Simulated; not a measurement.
# Te6Al4, PBE: a self-consistent calculation at fixed positions

Program: an electronic-structure code (development build), plane waves with its own PAW datasets. The cell is a known structure type with other elements put in, then strained and with its atoms displaced. It was generated, and needn't be a real material.

## Input

Lengths are in Å, energies in eV and positions fractional. Keys for the starting density, mixing and convergence are left out.

```yaml
crystal:
  lattice:
    - [0.000441, 7.239591, -0.000624]
    - [6.282301, -3.619413, -0.001171]
    - [4.069116, 0.000828, -6.747972]
  atoms:
    - { symbol: Te, position: [0.751044, 0.319943, 0.040281] }
    - { symbol: Te, position: [0.586698, 0.322377, 0.491371] }
    - { symbol: Te, position: [0.057359, 0.983751, 0.008157] }
    - { symbol: Te, position: [0.893286, 0.009057, 0.489295] }
    - { symbol: Te, position: [0.425956, 0.659616, 0.01229] }
    - { symbol: Te, position: [0.255523, 0.658867, 0.539757] }
    - { symbol: Al, position: [0.474505, 0.099794, 0.88153] }
    - { symbol: Al, position: [0.61144, 0.050309, 0.384825] }
    - { symbol: Al, position: [0.147555, 0.42587, 0.85771] }
    - { symbol: Al, position: [0.265834, 0.386065, 0.377533] }
kpoints:
  mp_grid: { grid: [3, 4, 3], shift: [0.0, 0.0, 0.5] }
magnetization:
  spin_polarized: false
scf:
  occupations: { method: fermi_dirac }
  lower_state_search: "off"
hamiltonian:
  pseudopotentials: { kind: paw }
  xc: pbe
basis:
  ecutwfc: 420
```

## Result

- Free energy: -44030.5351 eV per cell, -4403.0535 eV per atom (its zero depends on the PAW datasets)
- Energy extrapolated to zero smearing: -44030.5345 eV per cell
- Valence electrons: 108
- k-points at the start of the run: 19
- Spin: not polarised

Electrons near each atom are the smooth valence density's integral over a sphere (radii in Å: Te 1.40, Al 1.40). The spheres may overlap, only waves up to 11 Å⁻¹ are summed, and the values aren't ionic charges.

| Atom | Electrons |
|---|---|
| Te 1 | 14.33 |
| Te 2 | 14.25 |
| Te 3 | 14.14 |
| Te 4 | 14.37 |
| Te 5 | 14.27 |
| Te 6 | 14.50 |
| Al 7 | 2.01 |
| Al 8 | 2.77 |
| Al 9 | 2.53 |
| Al 10 | 2.18 |

Long-wave Fourier components of the smooth valence density, as its integral over the cell times exp(-iG·r), in electrons:

| h k l | d, Å | Re | Im |
|---|---|---|---|
| 0 0 1 | 6.747 | -0.20 | -3.38 |
| 1 0 0 | 6.006 | -2.94 | 2.20 |
| 1 -1 0 | 6.006 | -2.85 | 7.60 |
| 0 1 1 | 5.970 | -5.68 | 1.21 |
| 0 1 0 | 5.379 | 1.11 | -4.41 |
| 1 0 1 | 5.311 | 10.2 | -0.13 |
| 1 -1 -1 | 5.310 | 4.63 | -0.53 |
| 1 -1 1 | 3.955 | 0.69 | -2.99 |
| 1 0 -1 | 3.955 | -4.41 | -0.95 |
| 0 1 2 | 3.908 | 6.65 | 5.42 |
| 1 1 1 | 3.625 | -0.06 | -34.2 |
| 1 -2 -1 | 3.625 | 0.86 | -35.3 |
| 2 -1 0 | 3.620 | 32.8 | 0.05 |
| 0 1 -1 | 3.430 | 4.34 | 3.17 |

This state isn't known to be the ground state.
